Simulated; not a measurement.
# EuMn2Si2, PBE: a self-consistent calculation at fixed positions

Program: an electronic-structure code (development build), plane waves with its own PAW datasets. The cell is a known structure type with other elements put in, at an estimated volume. It was generated, and needn't be a real material.

## Input

Lengths are in Å, energies in eV and positions fractional. Keys for the starting density, mixing and convergence are left out.

```yaml
crystal:
  lattice:
    - [0.0, 4.11475473, 0.0]
    - [4.11475473, 0.0, 0.0]
    - [2.05737686, 2.05737686, -5.41968949]
  atoms:
    - { symbol: Eu, position: [0.0, 0.0, 0.0] }
    - { symbol: Mn, position: [0.75, 0.25, 0.5] }
    - { symbol: Mn, position: [0.25, 0.75, 0.5] }
    - { symbol: Si, position: [0.38, 0.38, 0.24] }
    - { symbol: Si, position: [0.62, 0.62, 0.76] }
kpoints:
  mp_grid: { grid: [5, 5, 4], shift: [0.0, 0.0, 0.5] }
magnetization:
  spin_polarized: true
scf:
  occupations: { method: fermi_dirac }
hamiltonian:
  pseudopotentials: { kind: paw }
  xc: pbe
basis:
  ecutwfc: 420
```

## Result

- Free energy: -17837.9900 eV per cell, -3567.5980 eV per atom (its zero depends on the PAW datasets)
- Energy extrapolated to zero smearing: -17837.8996 eV per cell
- Valence electrons: 55
- k-points at the start of the run: 50 (the crystal's symmetry wasn't imposed)
- Spin: collinear
- Total spin moment of the cell: about 6.7 μB

Electrons near each atom are the smooth valence density's integral over a sphere (radii in Å: Eu 1.40, Mn 1.40, Si 1.40). The spheres may overlap, only waves up to 11 Å⁻¹ are summed, and the values aren't ionic charges. The spin moments are the program's own, from other spheres that don't overlap.

| Atom | Electrons | Spin moment, μB |
|---|---|---|
| Eu 1 | 14.78 | 6.63 |
| Mn 2 | 14.41 | -2.93 |
| Mn 3 | 14.42 | 2.84 |
| Si 4 | 3.49 | -0.01 |
| Si 5 | 3.49 | -0.01 |

Long-wave Fourier components of the smooth valence density, as its integral over the cell times exp(-iG·r), in electrons:

| h k l | d, Å | Re | Im |
|---|---|---|---|
| 0 0 1 | 5.420 | -12.3 | 0.00 |
| 0 1 0 | 3.847 | 8.95 | 0.00 |
| 1 0 0 | 3.847 | 8.95 | 0.00 |
| 0 1 1 | 3.847 | 8.95 | 0.00 |
| 1 0 1 | 3.847 | 8.95 | 0.00 |
| 1 -1 0 | 2.910 | -9.00 | 0.00 |
| 1 1 1 | 2.910 | -9.00 | 0.00 |
| 0 1 -1 | 2.715 | 9.84 | 0.00 |
| 1 0 -1 | 2.715 | 9.84 | 0.00 |
| 0 1 2 | 2.715 | 9.84 | 0.00 |
| 1 0 2 | 2.715 | 9.84 | 0.00 |
| 0 0 2 | 2.710 | 26.5 | 0.00 |
| 1 1 0 | 2.563 | 26.9 | 0.00 |
| 1 -1 1 | 2.563 | 26.9 | 0.00 |

This state isn't known to be the ground state.
